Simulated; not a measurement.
# HgHf, r2SCAN: a self-consistent calculation at fixed positions

Program: an electronic-structure code (development build), plane waves with its own PAW datasets. The cell is a known structure type with other elements put in, at an estimated volume. It was generated, and needn't be a real material.

## Input

Lengths are in Å, energies in eV and positions fractional. Keys for the starting density, mixing and convergence are left out.

```yaml
crystal:
  lattice:
    - [3.575538, 0.0, 0.0]
    - [0.0, 3.575538, 0.0]
    - [0.0, 0.0, 3.575538]
  atoms:
    - { symbol: Hg, position: [0.5, 0.5, 0.5] }
    - { symbol: Hf, position: [0.0, 0.0, 0.0] }
kpoints:
  mp_grid: { grid: [5, 5, 5], shift: [0.0, 0.0, 0.0] }
magnetization:
  spin_polarized: false
scf:
  occupations: { method: methfessel_paxton, width: 0.0169 }
  lower_state_search: "off"
hamiltonian:
  pseudopotentials: { kind: paw }
  xc: r2scan
basis:
  ecutwfc: 500
```

## Result

- Free energy: -29560.7792 eV per cell, -14780.3896 eV per atom (its zero depends on the PAW datasets)
- Energy extrapolated to zero smearing: -29560.7792 eV per cell
- Valence electrons: 46
- k-points at the start of the run: 10
- Spin: not polarised

Electrons near each atom are the smooth valence density's integral over a sphere (radii in Å: Hg 1.40, Hf 1.40). The spheres may overlap, only waves up to 11 Å⁻¹ are summed, and the values aren't ionic charges.

| Atom | Electrons |
|---|---|
| Hg 1 | 18.72 |
| Hf 2 | 23.71 |

Long-wave Fourier components of the smooth valence density, as its integral over the cell times exp(-iG·r), in electrons:

| h k l | d, Å | Re | Im |
|---|---|---|---|
| 0 0 1 | 3.575 | 4.95 | 0.00 |
| 0 1 0 | 3.575 | 4.95 | 0.00 |
| 1 0 0 | 3.575 | 4.95 | 0.00 |
| 0 1 1 | 2.528 | 25.8 | 0.00 |
| 0 1 -1 | 2.528 | 25.8 | 0.00 |
| 1 0 1 | 2.528 | 25.8 | 0.00 |
| 1 0 -1 | 2.528 | 25.8 | 0.00 |
| 1 1 0 | 2.528 | 25.8 | 0.00 |
| 1 -1 0 | 2.528 | 25.8 | 0.00 |
| 1 1 1 | 2.064 | 4.52 | 0.00 |
| 1 1 -1 | 2.064 | 4.52 | 0.00 |
| 1 -1 1 | 2.064 | 4.52 | 0.00 |
| 1 -1 -1 | 2.064 | 4.52 | 0.00 |
| 0 0 2 | 1.788 | 17.0 | 0.00 |

This state isn't known to be the ground state.
